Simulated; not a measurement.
# Mn2Sb4, r2SCAN: a self-consistent calculation at fixed positions

Program: an electronic-structure code (development build), plane waves with its own PAW datasets. The cell is a known structure type with other elements put in, at an estimated volume. It was generated, and needn't be a real material.

## Input

Lengths are in Å, energies in eV and positions fractional. Keys for the starting density, mixing and convergence are left out.

```yaml
crystal:
  lattice:
    - [5.260766, 0.0, 0.0]
    - [0.0, 6.412335, 0.0]
    - [0.0, 0.0, 3.532549]
  atoms:
    - { symbol: Mn, position: [0.0, 0.0, 0.0] }
    - { symbol: Mn, position: [0.5, 0.5, 0.5] }
    - { symbol: Sb, position: [0.2189, 0.3593, 0.0] }
    - { symbol: Sb, position: [0.7811, 0.6407, 0.0] }
    - { symbol: Sb, position: [0.7189, 0.1407, 0.5] }
    - { symbol: Sb, position: [0.2811, 0.8593, 0.5] }
kpoints:
  mp_grid: { grid: [4, 3, 5], shift: [0.5, 0.0, 0.5] }
magnetization:
  spin_polarized: false
scf:
  occupations: { method: fermi_dirac }
  lower_state_search: "off"
hamiltonian:
  pseudopotentials: { kind: paw }
  xc: r2scan
basis:
  ecutwfc: 500
```

## Result

- Free energy: -33802.1911 eV per cell, -5633.6985 eV per atom (its zero depends on the PAW datasets)
- Energy extrapolated to zero smearing: -33802.0848 eV per cell
- Valence electrons: 90
- k-points at the start of the run: 12
- Spin: not polarised

Electrons near each atom are the smooth valence density's integral over a sphere (radii in Å: Mn 1.40, Sb 1.40). The spheres may overlap, only waves up to 11 Å⁻¹ are summed, and the values aren't ionic charges.

| Atom | Electrons |
|---|---|
| Mn 1 | 15.09 |
| Mn 2 | 15.09 |
| Sb 3 | 13.28 |
| Sb 4 | 13.28 |
| Sb 5 | 13.28 |
| Sb 6 | 13.28 |

Long-wave Fourier components of the smooth valence density, as its integral over the cell times exp(-iG·r), in electrons:

| h k l | d, Å | Re | Im |
|---|---|---|---|
| 1 1 0 | 4.067 | 19.0 | 0.00 |
| 1 -1 0 | 4.067 | 19.0 | 0.00 |
| 0 2 0 | 3.206 | 14.4 | 0.00 |
| 0 1 1 | 3.094 | -1.60 | 0.00 |
| 0 1 -1 | 3.094 | -1.60 | 0.00 |
| 1 0 1 | 2.933 | 27.5 | 0.00 |
| 1 0 -1 | 2.933 | 27.5 | 0.00 |
| 1 2 0 | 2.738 | 31.5 | 0.00 |
| 1 -2 0 | 2.738 | -31.5 | 0.00 |
| 1 1 1 | 2.667 | -24.2 | 0.00 |
| 1 1 -1 | 2.667 | -24.2 | 0.00 |
| 1 -1 1 | 2.667 | 24.2 | 0.00 |
| 1 -1 -1 | 2.667 | 24.2 | 0.00 |
| 2 0 0 | 2.630 | -10.2 | 0.00 |

This state isn't known to be the ground state.
